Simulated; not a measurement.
# Cr2O2Br2, r2SCAN +U: a self-consistent calculation at fixed positions

Program: an electronic-structure code (development build), plane waves with its own PAW datasets. The cell is strained, with displaced atoms. It was generated, and needn't be a real material.

## Input

Lengths are in Å, energies in eV and positions fractional. Keys for the starting density, mixing and convergence are left out.

```yaml
crystal:
  lattice:
    - [3.881774, -0.000916, -0.029508]
    - [-0.000766, 3.216286, -0.021566]
    - [-0.06386, -0.055783, 8.557333]
  atoms:
    - { symbol: Cr, position: [0.25885, 0.259218, 0.099862] }
    - { symbol: Cr, position: [0.753478, 0.755744, 0.89921] }
    - { symbol: O, position: [0.256812, 0.751706, 0.962761] }
    - { symbol: O, position: [0.769938, 0.267783, 0.030929] }
    - { symbol: Br, position: [0.239321, 0.757258, 0.324064] }
    - { symbol: Br, position: [0.763031, 0.259026, 0.682391] }
kpoints:
  mp_grid: { grid: [5, 6, 2], shift: [0.5, 0.5, 0.5] }
magnetization:
  spin_polarized: true
scf:
  occupations: { method: methfessel_paxton, width: 0.1673 }
hamiltonian:
  pseudopotentials: { kind: paw }
  xc: r2scan
  hubbard: { projectors: atomic, sites: [{ species: Cr, l: d, u_eff: 5.73 }] }
basis:
  ecutwfc: 500
```

## Result

- Free energy: -13485.5226 eV per cell, -2247.5871 eV per atom (its zero depends on the PAW datasets)
- Energy extrapolated to zero smearing: -13485.5226 eV per cell
- Valence electrons: 54
- k-points at the start of the run: 30
- Spin: collinear
- Total spin moment of the cell: about 6.0 μB

Electrons near each atom are the smooth valence density's integral over a sphere (radii in Å: Cr 1.40, O 0.95, Br 1.40). The spheres may overlap, only waves up to 11 Å⁻¹ are summed, and the values aren't ionic charges. The spin moments are the program's own, from other spheres that don't overlap.

| Atom | Electrons | Spin moment, μB |
|---|---|---|
| Cr 1 | 13.65 | 2.66 |
| Cr 2 | 13.79 | 2.59 |
| O 3 | 5.81 | -0.16 |
| O 4 | 5.83 | -0.15 |
| Br 5 | 6.17 | -0.11 |
| Br 6 | 6.20 | -0.10 |

Long-wave Fourier components of the smooth valence density, as its integral over the cell times exp(-iG·r), in electrons:

| h k l | d, Å | Re | Im |
|---|---|---|---|
| 0 0 1 | 8.556 | 27.0 | 0.40 |
| 0 0 2 | 4.278 | 10.5 | 0.67 |
| 1 0 0 | 3.881 | 0.68 | -0.02 |
| 1 0 -1 | 3.555 | 16.5 | -0.22 |
| 1 0 1 | 3.515 | -16.5 | 0.46 |
| 0 1 0 | 3.216 | -0.73 | 0.04 |
| 0 1 -1 | 3.024 | 6.95 | -0.49 |
| 0 1 1 | 2.997 | -8.18 | 0.22 |
| 1 0 -2 | 2.896 | 9.56 | -0.49 |
| 1 0 2 | 2.853 | -9.61 | 0.21 |
| 0 0 3 | 2.852 | 6.42 | 0.06 |
| 0 1 -2 | 2.587 | 22.1 | -1.18 |
| 0 1 2 | 2.554 | -22.6 | 1.01 |
| 1 -1 0 | 2.477 | 4.74 | 0.16 |

This state isn't known to be the ground state.
